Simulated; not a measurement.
# Cr2Sb4, PBE: a self-consistent calculation at fixed positions

Program: an electronic-structure code (development build), plane waves with its own PAW datasets. The cell matches entry 9012573 of the Crystallography Open Database, at 1.008 times its volume per atom.

## Input

Lengths are in Å, energies in eV and positions fractional. Keys for the starting density, mixing and convergence are left out.

```yaml
crystal:
  lattice:
    - [6.042835, 0.0, 0.0]
    - [0.0, 6.891288, 0.0]
    - [0.0, 0.0, 3.279823]
  atoms:
    - { symbol: Cr, position: [0.0, 0.0, 0.0] }
    - { symbol: Cr, position: [0.5, 0.5, 0.5] }
    - { symbol: Sb, position: [0.1764, 0.3638, 0.0] }
    - { symbol: Sb, position: [0.8236, 0.6362, 0.0] }
    - { symbol: Sb, position: [0.6764, 0.1362, 0.5] }
    - { symbol: Sb, position: [0.3236, 0.8638, 0.5] }
kpoints:
  mp_grid: { grid: [3, 3, 6], shift: [0.5, 0.5, 0.0] }
magnetization:
  spin_polarized: false
scf:
  occupations: { method: fermi_dirac }
  lower_state_search: "off"
hamiltonian:
  pseudopotentials: { kind: paw }
  xc: pbe
basis:
  ecutwfc: 420
```

## Result

- Free energy: -32691.8102 eV per cell, -5448.6350 eV per atom (its zero depends on the PAW datasets)
- Energy extrapolated to zero smearing: -32691.6535 eV per cell
- Valence electrons: 88
- k-points at the start of the run: 16
- Spin: not polarised

Electrons near each atom are the smooth valence density's integral over a sphere (radii in Å: Cr 1.40, Sb 1.40). The spheres may overlap, only waves up to 11 Å⁻¹ are summed, and the values aren't ionic charges.

| Atom | Electrons |
|---|---|
| Cr 1 | 13.29 |
| Cr 2 | 13.29 |
| Sb 3 | 13.15 |
| Sb 4 | 13.15 |
| Sb 5 | 13.15 |
| Sb 6 | 13.15 |

Long-wave Fourier components of the smooth valence density, as its integral over the cell times exp(-iG·r), in electrons:

| h k l | d, Å | Re | Im |
|---|---|---|---|
| 1 1 0 | 4.543 | 9.65 | 0.00 |
| 1 -1 0 | 4.543 | 9.65 | 0.00 |
| 0 2 0 | 3.446 | 14.9 | 0.00 |
| 2 0 0 | 3.021 | -2.75 | 0.00 |
| 1 2 0 | 2.993 | 31.3 | 0.00 |
| 1 -2 0 | 2.993 | -31.3 | 0.00 |
| 0 1 1 | 2.962 | -4.41 | 0.00 |
| 0 1 -1 | 2.962 | -4.41 | 0.00 |
| 1 0 1 | 2.883 | 33.6 | 0.00 |
| 1 0 -1 | 2.883 | 33.6 | 0.00 |
| 2 1 0 | 2.767 | -19.9 | 0.00 |
| 2 -1 0 | 2.767 | 19.9 | 0.00 |
| 1 1 1 | 2.659 | -21.5 | 0.00 |
| 1 1 -1 | 2.659 | -21.5 | 0.00 |

This state isn't known to be the ground state.
